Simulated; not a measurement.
# F2AlB2, r2SCAN: a self-consistent calculation at fixed positions

Program: an electronic-structure code (development build), plane waves with its own PAW datasets. The cell is a known structure type with other elements put in, at an estimated volume. It was generated, and needn't be a real material.

## Input

Lengths are in Å, energies in eV and positions fractional. Keys for the starting density, mixing and convergence are left out.

```yaml
crystal:
  lattice:
    - [2.781634, 0.0, 0.0]
    - [1.390817, -5.261034, 0.0]
    - [0.0, 0.0, -2.757993]
  atoms:
    - { symbol: F, position: [0.14491, 0.71018, 0.0] }
    - { symbol: F, position: [0.85509, 0.28982, 0.0] }
    - { symbol: Al, position: [0.5, 0.0, 0.5] }
    - { symbol: B, position: [0.2937, 0.4126, 0.5] }
    - { symbol: B, position: [0.7063, 0.5874, 0.5] }
kpoints:
  mp_grid: { grid: [7, 4, 6], shift: [0.5, 0.0, 0.5] }
magnetization:
  spin_polarized: false
scf:
  occupations: { method: fermi_dirac }
  lower_state_search: "off"
hamiltonian:
  pseudopotentials: { kind: paw }
  xc: r2scan
basis:
  ecutwfc: 500
```

## Result

- Free energy: -2462.6787 eV per cell, -492.5357 eV per atom (its zero depends on the PAW datasets)
- Energy extrapolated to zero smearing: -2462.6455 eV per cell
- Valence electrons: 23
- k-points at the start of the run: 45
- Spin: not polarised

Electrons near each atom are the smooth valence density's integral over a sphere (radii in Å: F 0.96, Al 1.40, B 1.15). The spheres may overlap, only waves up to 11 Å⁻¹ are summed, and the values aren't ionic charges.

| Atom | Electrons |
|---|---|
| F 1 | 6.77 |
| F 2 | 6.77 |
| Al 3 | 2.31 |
| B 4 | 3.16 |
| B 5 | 3.16 |

Long-wave Fourier components of the smooth valence density, as its integral over the cell times exp(-iG·r), in electrons:

| h k l | d, Å | Re | Im |
|---|---|---|---|
| 0 1 0 | 5.261 | -5.42 | 0.00 |
| 0 0 1 | 2.758 | 7.27 | 0.00 |
| 1 0 0 | 2.689 | 5.29 | 0.00 |
| 1 1 0 | 2.689 | 5.30 | 0.00 |
| 0 2 0 | 2.631 | -7.74 | 0.00 |
| 0 1 1 | 2.443 | -0.66 | 0.00 |
| 0 1 -1 | 2.443 | -0.66 | 0.00 |
| 1 2 0 | 2.179 | -7.15 | 0.00 |
| 1 -1 0 | 2.179 | -7.15 | 0.00 |
| 1 0 1 | 1.925 | 4.97 | 0.00 |
| 1 0 -1 | 1.925 | 4.97 | 0.00 |
| 1 1 1 | 1.925 | 4.97 | 0.00 |
| 1 1 -1 | 1.925 | 4.97 | 0.00 |
| 0 2 1 | 1.903 | -7.03 | 0.00 |

This state isn't known to be the ground state.
